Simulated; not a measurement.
# La4Cu4Si4, PBE: a self-consistent calculation at fixed positions

Program: an electronic-structure code (development build), plane waves with its own PAW datasets. The cell is a slab in vacuum. It was generated, and needn't be a real material.

## Input

Lengths are in Å, energies in eV and positions fractional. Keys for the starting density, mixing and convergence are left out.

```yaml
crystal:
  lattice:
    - [4.237903, 0.0, 0.0]
    - [-0.019252, 8.124633, 0.0]
    - [0.0, 0.0, 18.738725]
  atoms:
    - { symbol: La, position: [0.089131, 0.97992, 0.034657] }
    - { symbol: La, position: [0.549941, 0.004241, 0.207288] }
    - { symbol: La, position: [0.098111, 0.509463, 0.026061] }
    - { symbol: La, position: [0.5798, 0.516279, 0.232599] }
    - { symbol: Cu, position: [0.07614, 0.238144, 0.163333] }
    - { symbol: Cu, position: [0.624329, 0.250088, 0.365272] }
    - { symbol: Cu, position: [0.563068, 0.753051, 0.106351] }
    - { symbol: Cu, position: [0.092294, 0.750906, 0.301693] }
    - { symbol: Si, position: [0.038885, 0.791434, 0.153637] }
    - { symbol: Si, position: [0.534031, 0.752614, 0.348875] }
    - { symbol: Si, position: [0.551457, 0.239227, 0.098849] }
    - { symbol: Si, position: [0.093891, 0.251027, 0.28509] }
kpoints:
  mp_grid: { grid: [4, 3, 1], shift: [0.5, 0.0, 0.0] }
magnetization:
  spin_polarized: false
scf:
  occupations: { method: fermi_dirac }
  lower_state_search: "off"
hamiltonian:
  pseudopotentials: { kind: paw }
  xc: pbe
basis:
  ecutwfc: 420
```

## Result

- Free energy: -54042.5460 eV per cell, -4503.5455 eV per atom (its zero depends on the PAW datasets)
- Energy extrapolated to zero smearing: -54042.3393 eV per cell
- Valence electrons: 136
- k-points at the start of the run: 6
- Spin: not polarised

Electrons near each atom are the smooth valence density's integral over a sphere (radii in Å: La 1.40, Cu 1.40, Si 1.40). The spheres may overlap, only waves up to 11 Å⁻¹ are summed, and the values aren't ionic charges.

| Atom | Electrons |
|---|---|
| La 1 | 8.27 |
| La 2 | 8.35 |
| La 3 | 8.13 |
| La 4 | 8.21 |
| Cu 5 | 18.78 |
| Cu 6 | 18.12 |
| Cu 7 | 18.78 |
| Cu 8 | 18.66 |
| Si 9 | 3.59 |
| Si 10 | 3.29 |
| Si 11 | 3.33 |
| Si 12 | 3.22 |

Long-wave Fourier components of the smooth valence density, as its integral over the cell times exp(-iG·r), in electrons:

| h k l | d, Å | Re | Im |
|---|---|---|---|
| 0 0 1 | 18.739 | 33.1 | -97.2 |
| 0 0 2 | 9.369 | -25.5 | -21.2 |
| 0 1 0 | 8.125 | 3.01 | 2.50 |
| 0 1 1 | 7.454 | 3.49 | 8.05 |
| 0 1 -1 | 7.454 | 2.39 | 13.2 |
| 0 0 3 | 6.246 | 10.3 | -15.1 |
| 0 1 2 | 6.138 | 7.08 | -4.70 |
| 0 1 -2 | 6.138 | -7.61 | 6.67 |
| 0 1 3 | 4.952 | -9.36 | 6.57 |
| 0 1 -3 | 4.952 | -1.97 | 13.4 |
| 0 0 4 | 4.685 | -21.2 | -18.3 |
| 1 0 0 | 4.238 | 0.01 | -1.18 |
| 1 0 1 | 4.133 | 6.89 | -8.02 |
| 1 0 -1 | 4.133 | 6.57 | -10.1 |

This state isn't known to be the ground state.
